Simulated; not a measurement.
# SbNaS2, r2SCAN: a self-consistent calculation at fixed positions

Program: an electronic-structure code (development build), plane waves with its own PAW datasets. The cell is a known structure type with other elements put in, at an estimated volume. It was generated, and needn't be a real material.

## Input

Lengths are in Å, energies in eV and positions fractional. Keys for the starting density, mixing and convergence are left out.

```yaml
crystal:
  lattice:
    - [1.905151, 3.299814, 0.0]
    - [-1.905151, 3.299814, 0.0]
    - [0.0, -2.199876, 6.64273]
  atoms:
    - { symbol: Sb, position: [0.0, 0.0, 0.0] }
    - { symbol: Na, position: [0.5, 0.5, 0.5] }
    - { symbol: S, position: [0.26, 0.26, 0.78] }
    - { symbol: S, position: [0.74, 0.74, 0.22] }
kpoints:
  mp_grid: { grid: [6, 6, 3], shift: [0.5, 0.5, 0.5] }
magnetization:
  spin_polarized: false
scf:
  occupations: { method: methfessel_paxton, width: 0.1582 }
  lower_state_search: "off"
hamiltonian:
  pseudopotentials: { kind: paw }
  xc: r2scan
basis:
  ecutwfc: 500
```

## Result

- Free energy: -9802.0377 eV per cell, -2450.5094 eV per atom (its zero depends on the PAW datasets)
- Energy extrapolated to zero smearing: -9802.0377 eV per cell
- Valence electrons: 36
- k-points at the start of the run: 33
- Spin: not polarised

Electrons near each atom are the smooth valence density's integral over a sphere (radii in Å: Sb 1.40, Na 1.40, S 1.32). The spheres may overlap, only waves up to 11 Å⁻¹ are summed, and the values aren't ionic charges.

| Atom | Electrons |
|---|---|
| Sb 1 | 13.02 |
| Na 2 | 8.27 |
| S 3 | 5.42 |
| S 4 | 5.42 |

Long-wave Fourier components of the smooth valence density, as the integral over the cell of the density times exp(-iG·r), in electrons:

| h k l | d, Å | Re | Im |
|---|---|---|---|
| 0 0 1 | 6.643 | 6.74 | 0.00 |
| 0 0 2 | 3.321 | 10.6 | 0.00 |
| 1 0 0 | 3.256 | 2.12 | 0.00 |
| 1 1 -1 | 3.256 | 2.11 | 0.00 |
| 0 1 0 | 3.256 | 2.12 | 0.00 |
| 1 0 -1 | 3.132 | 10.2 | 0.00 |
| 0 1 -1 | 3.132 | 10.2 | 0.00 |
| 1 1 0 | 3.132 | 10.2 | 0.00 |
| 1 0 1 | 2.751 | 19.0 | 0.00 |
| 1 1 -2 | 2.751 | 19.0 | 0.00 |
| 0 1 1 | 2.751 | 19.0 | 0.00 |
| 1 0 -2 | 2.542 | 0.30 | 0.00 |
| 0 1 -2 | 2.542 | 0.30 | 0.00 |
| 1 1 1 | 2.542 | 0.30 | 0.00 |

This state isn't known to be the ground state.
